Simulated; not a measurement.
# FeN2, PBE +U with spin-orbit coupling: a self-consistent calculation at fixed positions

Program: an electronic-structure code (development build), plane waves with its own PAW datasets. The cell is a crystal's, with a point defect. It was generated, and needn't be a real material.

## Input

Lengths are in Å, energies in eV and positions fractional. Keys for the starting density, mixing and convergence are left out.

```yaml
crystal:
  lattice:
    - [-2.11307, -0.00128, 2.118223]
    - [2.110741, 0.009783, 2.115893]
    - [0.011063, 4.235105, 0.008503]
  atoms:
    - { symbol: Fe, position: [0.507245, 0.513543, 0.497404], spin: 4, spin_axis: [0.00261, 0.99999, 0.00201] }
    - { symbol: "N", position: [0.00603, 0.502945, 0.240986] }
    - { symbol: "N", position: [0.506177, 0.006423, 0.7331] }
kpoints:
  mp_grid: { grid: [6, 6, 4], shift: [0.0, 0.0, 0.0] }
magnetization:
  noncollinear: true
  spin_orbit: true
scf:
  occupations: { method: fermi_dirac }
hamiltonian:
  pseudopotentials: { kind: paw_fr }
  xc: pbe
  hubbard:
    projectors: all-electron-ortho-atomic
    sites: [{ species: Fe, l: d, u_eff: 5.63 }]
basis:
  ecutwfc: 420
```

## Result

- Free energy: -5240.5493 eV per cell, -1746.8498 eV per atom (its zero depends on the PAW datasets)
- Energy extrapolated to zero smearing: -5240.5307 eV per cell
- Valence electrons: 26
- k-points at the start of the run: 144
- Spin: spinor wavefunctions
- Total spin moment of the cell: about (0.0, 2.0, 0.0) μB

Electrons near each atom are the smooth valence density's integral over a sphere (radii in Å: Fe 1.40, N 1.02). The spheres may overlap, only waves up to 11 Å⁻¹ are summed, and the values aren't ionic charges. The spin moments are the program's own, under a smooth weight round each atom that overlaps its neighbours', so an atom can show some of a neighbour's spin and they needn't add up to the total.

| Atom | Electrons | Spin moment (x, y, z), μB |
|---|---|---|
| Fe 1 | 16.83 | 0.01, 2.88, 0.01 |
| N 2 | 4.63 | 0.00, -0.22, 0.00 |
| N 3 | 4.72 | 0.00, -0.07, 0.00 |

Eigenvalues of the Hubbard occupation matrices (spin and orbital together):

- Fe 1 3d: 0.13 0.26 0.33 0.34 0.40 0.89 0.91 0.91 0.97 0.98

Long-wave Fourier components of the smooth valence density, as its integral over the cell times exp(-iG·r), in electrons:

| h k l | d, Å | Re | Im |
|---|---|---|---|
| 0 0 1 | 4.235 | -13.2 | -0.22 |
| 1 0 0 | 2.992 | -11.2 | 0.51 |
| 0 1 0 | 2.989 | -11.1 | 0.88 |
| 0 1 1 | 2.449 | 9.54 | 4.75 |
| 1 0 -1 | 2.445 | 10.5 | 4.77 |
| 1 0 1 | 2.443 | 10.1 | -5.70 |
| 0 1 -1 | 2.434 | 9.17 | -6.36 |
| 0 0 2 | 2.118 | 4.53 | -0.42 |
| 1 1 0 | 2.117 | 4.32 | -0.84 |
| 1 -1 0 | 2.112 | 4.38 | 0.38 |
| 1 1 1 | 1.897 | -7.76 | 0.89 |
| 1 -1 -1 | 1.894 | -7.80 | -0.18 |
| 1 1 -1 | 1.891 | -7.63 | 1.14 |
| 1 -1 1 | 1.886 | -7.69 | -0.44 |

This state isn't known to be the ground state.
